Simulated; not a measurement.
# DyAg2In, revPBE: a self-consistent calculation at fixed positions

Program: an electronic-structure code (development build), plane waves with its own PAW datasets. The cell is strained, with displaced atoms. It was generated, and needn't be a real material.

## Input

Lengths are in Å, energies in eV and positions fractional. Keys for the starting density, mixing and convergence are left out.

```yaml
crystal:
  lattice:
    - [-0.000504, 3.493818, 3.665921]
    - [3.319735, 0.112481, 3.552936]
    - [3.376246, 3.437344, 0.05597]
  atoms:
    - { symbol: Dy, position: [0.03259, 0.985544, 0.015075] }
    - { symbol: Ag, position: [0.203606, 0.285313, 0.2402] }
    - { symbol: Ag, position: [0.742279, 0.759563, 0.697544] }
    - { symbol: In, position: [0.63715, 0.438936, 0.465182] }
kpoints:
  mp_grid: { grid: [5, 5, 5], shift: [0.5, 0.5, 0.5] }
magnetization:
  spin_polarized: false
scf:
  occupations: { method: methfessel_paxton, width: 0.2673 }
  lower_state_search: "off"
hamiltonian:
  pseudopotentials: { kind: paw }
  xc: revpbe
basis:
  ecutwfc: 420
```

## Result

- Free energy: -31404.9837 eV per cell, -7851.2459 eV per atom (its zero depends on the PAW datasets)
- Energy extrapolated to zero smearing: -31404.9039 eV per cell
- Valence electrons: 71
- k-points at the start of the run: 63
- Spin: not polarised

Electrons near each atom are the smooth valence density's integral over a sphere (radii in Å: Dy 1.40, Ag 1.40, In 1.40). The spheres may overlap, only waves up to 11 Å⁻¹ are summed, and the values aren't ionic charges.

| Atom | Electrons |
|---|---|
| Dy 1 | 18.05 |
| Ag 2 | 18.34 |
| Ag 3 | 18.24 |
| In 4 | 11.77 |

Long-wave Fourier components of the smooth valence density, as its integral over the cell times exp(-iG·r), in electrons:

| h k l | d, Å | Re | Im |
|---|---|---|---|
| 1 1 1 | 4.037 | 8.41 | -0.13 |
| 1 0 0 | 4.035 | 12.3 | 4.69 |
| 0 0 1 | 3.955 | 1.91 | -4.21 |
| 0 1 0 | 3.868 | 3.86 | -1.76 |
| 1 1 0 | 3.578 | -6.40 | -6.43 |
| 1 0 1 | 3.406 | -5.75 | -18.9 |
| 0 1 1 | 3.348 | -6.10 | 3.19 |
| 2 1 1 | 2.529 | 33.0 | -1.72 |
| 1 0 -1 | 2.466 | 34.2 | -7.12 |
| 1 2 1 | 2.424 | 37.1 | 1.22 |
| 0 1 -1 | 2.409 | 35.9 | -3.92 |
| 1 1 2 | 2.408 | 34.6 | 4.86 |
| 1 -1 0 | 2.367 | 30.9 | -2.45 |
| 2 1 0 | 2.171 | 4.97 | 1.54 |

This state isn't known to be the ground state.
